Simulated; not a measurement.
# Sc4Pt6Si4, r2SCAN: a self-consistent calculation at fixed positions

Program: an electronic-structure code (development build), plane waves with its own PAW datasets. The cell is strained, with displaced atoms. It was generated, and needn't be a real material.

## Input

Lengths are in Å, energies in eV and positions fractional. Keys for the starting density, mixing and convergence are left out.

```yaml
crystal:
  lattice:
    - [6.238969, -0.033527, 0.007323]
    - [-0.04584, 8.938132, -0.22978]
    - [0.004651, -0.106743, 4.165245]
  atoms:
    - { symbol: Sc, position: [0.408671, 0.159831, 0.03497] }
    - { symbol: Sc, position: [0.614215, 0.850556, 0.927765] }
    - { symbol: Sc, position: [0.831258, 0.330254, 0.997707] }
    - { symbol: Sc, position: [0.098606, 0.681033, 0.051348] }
    - { symbol: Pt, position: [0.165592, 0.41332, 0.49841] }
    - { symbol: Pt, position: [0.809744, 0.565486, 0.465739] }
    - { symbol: Pt, position: [0.73379, 0.099745, 0.487796] }
    - { symbol: Pt, position: [0.321854, 0.928371, 0.481468] }
    - { symbol: Pt, position: [0.037086, 0.019445, 0.01135] }
    - { symbol: Pt, position: [0.49021, 0.490127, 0.024373] }
    - { symbol: Si, position: [0.04647, 0.145724, 0.510813] }
    - { symbol: Si, position: [0.934878, 0.830151, 0.527058] }
    - { symbol: Si, position: [0.53909, 0.361371, 0.527842] }
    - { symbol: Si, position: [0.367339, 0.67586, 0.496066] }
kpoints:
  mp_grid: { grid: [3, 2, 4], shift: [0.0, 0.0, 0.5] }
magnetization:
  spin_polarized: false
scf:
  occupations: { method: fermi_dirac, width: 0.0322 }
  lower_state_search: "off"
hamiltonian:
  pseudopotentials: { kind: paw }
  xc: r2scan
basis:
  ecutwfc: 500
```

## Result

- Free energy: -86351.9601 eV per cell, -6167.9972 eV per atom (its zero depends on the PAW datasets)
- Energy extrapolated to zero smearing: -86351.9504 eV per cell
- Valence electrons: 168
- k-points at the start of the run: 12
- Spin: not polarised

Electrons near each atom are the smooth valence density's integral over a sphere (radii in Å: Sc 1.40, Pt 1.40, Si 1.40). The spheres may overlap, only waves up to 11 Å⁻¹ are summed, and the values aren't ionic charges.

| Atom | Electrons |
|---|---|
| Sc 1 | 9.60 |
| Sc 2 | 9.51 |
| Sc 3 | 9.65 |
| Sc 4 | 9.69 |
| Pt 5 | 17.16 |
| Pt 6 | 17.17 |
| Pt 7 | 17.44 |
| Pt 8 | 17.27 |
| Pt 9 | 17.30 |
| Pt 10 | 17.24 |
| Si 11 | 4.79 |
| Si 12 | 3.62 |
| Si 13 | 3.99 |
| Si 14 | 3.68 |

Long-wave Fourier components of the smooth valence density, as its integral over the cell times exp(-iG·r), in electrons:

| h k l | d, Å | Re | Im |
|---|---|---|---|
| 0 1 0 | 8.929 | 1.08 | -7.01 |
| 1 0 0 | 6.239 | 2.93 | 0.58 |
| 1 -1 0 | 5.139 | -2.40 | -4.08 |
| 1 1 0 | 5.089 | 8.02 | -5.00 |
| 0 2 0 | 4.465 | 38.1 | -0.62 |
| 0 0 1 | 4.161 | -5.12 | -8.70 |
| 0 1 -1 | 3.848 | 2.75 | -3.63 |
| 0 1 1 | 3.700 | 1.16 | 3.60 |
| 1 -2 0 | 3.649 | -19.6 | 3.89 |
| 1 2 0 | 3.613 | 19.3 | -11.4 |
| 1 0 1 | 3.465 | -9.08 | -4.17 |
| 1 0 -1 | 3.459 | -3.45 | -0.07 |
| 1 -1 1 | 3.284 | 17.9 | -5.54 |
| 1 1 -1 | 3.266 | 24.2 | 5.70 |

This state isn't known to be the ground state.
